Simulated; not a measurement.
# Na2KF6Rh, a composed functional: a self-consistent calculation at fixed positions

Program: an electronic-structure code (development build), plane waves with its own PAW datasets. The cell is a crystal's, with a point defect. It was generated, and needn't be a real material.

## Input

Lengths are in Å, energies in eV and positions fractional. Keys for the starting density, mixing and convergence are left out.

```yaml
crystal:
  lattice:
    - [0.011229, 4.103842, 4.063031]
    - [4.09976, 0.005715, 4.068545]
    - [4.106694, 4.11629, -0.001219]
  atoms:
    - { symbol: Na, position: [0.267666, 0.240753, 0.230249] }
    - { symbol: K, position: [0.721308, 0.75458, 0.766028] }
    - { symbol: F, position: [0.747907, 0.265391, 0.231851] }
    - { symbol: F, position: [0.241763, 0.750661, 0.240167] }
    - { symbol: F, position: [0.249615, 0.739984, 0.746486] }
    - { symbol: F, position: [0.745458, 0.20224, 0.755381] }
    - { symbol: F, position: [0.274825, 0.193308, 0.747674] }
    - { symbol: F, position: [0.787577, 0.781567, 0.211754] }
    - { symbol: Rh, position: [0.042145, 0.976845, 0.99904] }
    - { symbol: Na, position: [0.494598, 0.51866, 0.490438] }
kpoints:
  mp_grid: { grid: [4, 4, 4], shift: [0.5, 0.0, 0.5] }
magnetization:
  spin_polarized: false
scf:
  occupations: { method: fermi_dirac }
  lower_state_search: "off"
hamiltonian:
  pseudopotentials: { kind: paw }
  xc: { exchange: { rpw86: 0.66, slater: 0.34 }, correlation: lyp }
basis:
  ecutwfc: 420
```

## Result

- Free energy: -15704.8366 eV per cell, -1570.4837 eV per atom (its zero depends on the PAW datasets)
- Energy extrapolated to zero smearing: -15704.8350 eV per cell
- Valence electrons: 86
- k-points at the start of the run: 32
- Spin: not polarised

Electrons near each atom are the smooth valence density's integral over a sphere (radii in Å: Na 1.40, K 1.40, F 0.96, Rh 1.40). The spheres may overlap, only waves up to 11 Å⁻¹ are summed, and the values aren't ionic charges.

| Atom | Electrons |
|---|---|
| Na 1 | 8.09 |
| K 2 | 7.85 |
| F 3 | 6.65 |
| F 4 | 6.78 |
| F 5 | 6.69 |
| F 6 | 6.65 |
| F 7 | 6.78 |
| F 8 | 6.77 |
| Rh 9 | 17.09 |
| Na 10 | 8.93 |

Long-wave Fourier components of the smooth valence density, as its integral over the cell times exp(-iG·r), in electrons:

| h k l | d, Å | Re | Im |
|---|---|---|---|
| 0 0 1 | 4.731 | 10.2 | -0.85 |
| 1 1 1 | 4.729 | 6.65 | -0.77 |
| 0 1 0 | 4.720 | 10.8 | 2.55 |
| 1 0 0 | 4.712 | 3.89 | -4.64 |
| 1 0 1 | 4.107 | 18.5 | -3.76 |
| 0 1 1 | 4.098 | 18.3 | 4.87 |
| 1 1 0 | 4.066 | 19.2 | 0.88 |
| 1 1 2 | 2.907 | 17.5 | -2.06 |
| 1 -1 0 | 2.894 | 15.8 | -5.16 |
| 0 1 -1 | 2.892 | 18.1 | -1.67 |
| 1 2 1 | 2.888 | 17.6 | 2.63 |
| 2 1 1 | 2.887 | 17.3 | -2.80 |
| 1 0 -1 | 2.885 | 17.3 | 1.24 |
| 1 0 2 | 2.478 | 3.31 | -1.04 |

This state isn't known to be the ground state.
